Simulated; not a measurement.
# Si2La2Ru2, PBE with spin-orbit coupling: a self-consistent calculation at fixed positions

Program: an electronic-structure code (development build), plane waves with its own PAW datasets. The cell matches entry 1536459 of the Crystallography Open Database, at 0.980 times its volume per atom.

## Input

Lengths are in Å, energies in eV and positions fractional. Keys for the starting density, mixing and convergence are left out.

```yaml
crystal:
  lattice:
    - [4.182309, 0.0, 0.0]
    - [0.0, 4.182309, 0.0]
    - [0.0, 0.0, 7.029775]
  atoms:
    - { symbol: Si, position: [0.25, 0.25, 0.175] }
    - { symbol: Si, position: [0.75, 0.75, 0.825] }
    - { symbol: La, position: [0.25, 0.25, 0.679] }
    - { symbol: La, position: [0.75, 0.75, 0.321] }
    - { symbol: Ru, position: [0.75, 0.25, 0.0] }
    - { symbol: Ru, position: [0.25, 0.75, 0.0] }
kpoints:
  mp_grid: { grid: [4, 4, 3], shift: [0.5, 0.5, 0.5] }
magnetization:
  noncollinear: true
  spin_orbit: true
scf:
  occupations: { method: fermi_dirac }
hamiltonian:
  pseudopotentials: { kind: paw_fr }
  xc: pbe
basis:
  ecutwfc: 420
```

## Result

- Free energy: -25547.6362 eV per cell, -4257.9394 eV per atom (its zero depends on the PAW datasets)
- Energy extrapolated to zero smearing: -25547.5671 eV per cell
- Valence electrons: 62
- k-points at the start of the run: 6
- Spin: spinor wavefunctions, with every site's spin moment under 0.01 μB

Electrons near each atom are the smooth valence density's integral over a sphere (radii in Å: Si 1.40, La 1.40, Ru 1.40). The spheres may overlap, only waves up to 11 Å⁻¹ are summed, and the values aren't ionic charges.

| Atom | Electrons |
|---|---|
| Si 1 | 3.82 |
| Si 2 | 3.82 |
| La 3 | 8.31 |
| La 4 | 8.31 |
| Ru 5 | 15.46 |
| Ru 6 | 15.46 |

Long-wave Fourier components of the smooth valence density, as its integral over the cell times exp(-iG·r), in electrons:

| h k l | d, Å | Re | Im |
|---|---|---|---|
| 0 0 1 | 7.030 | 24.4 | 0.00 |
| 0 1 1 | 3.594 | 6.50 | 0.00 |
| 0 1 -1 | 3.594 | -6.50 | 0.00 |
| 1 0 1 | 3.594 | 6.50 | 0.00 |
| 1 0 -1 | 3.594 | -6.50 | 0.00 |
| 0 0 2 | 3.515 | 13.4 | 0.00 |
| 1 1 0 | 2.957 | 9.15 | 0.00 |
| 1 -1 0 | 2.957 | -9.15 | 0.00 |
| 1 1 1 | 2.726 | 19.8 | 0.00 |
| 1 1 -1 | 2.726 | 19.8 | 0.00 |
| 1 -1 1 | 2.726 | -19.8 | 0.00 |
| 1 -1 -1 | 2.726 | -19.8 | 0.00 |
| 0 1 2 | 2.691 | -6.19 | 0.00 |
| 0 1 -2 | 2.691 | 6.19 | 0.00 |

This state isn't known to be the ground state.
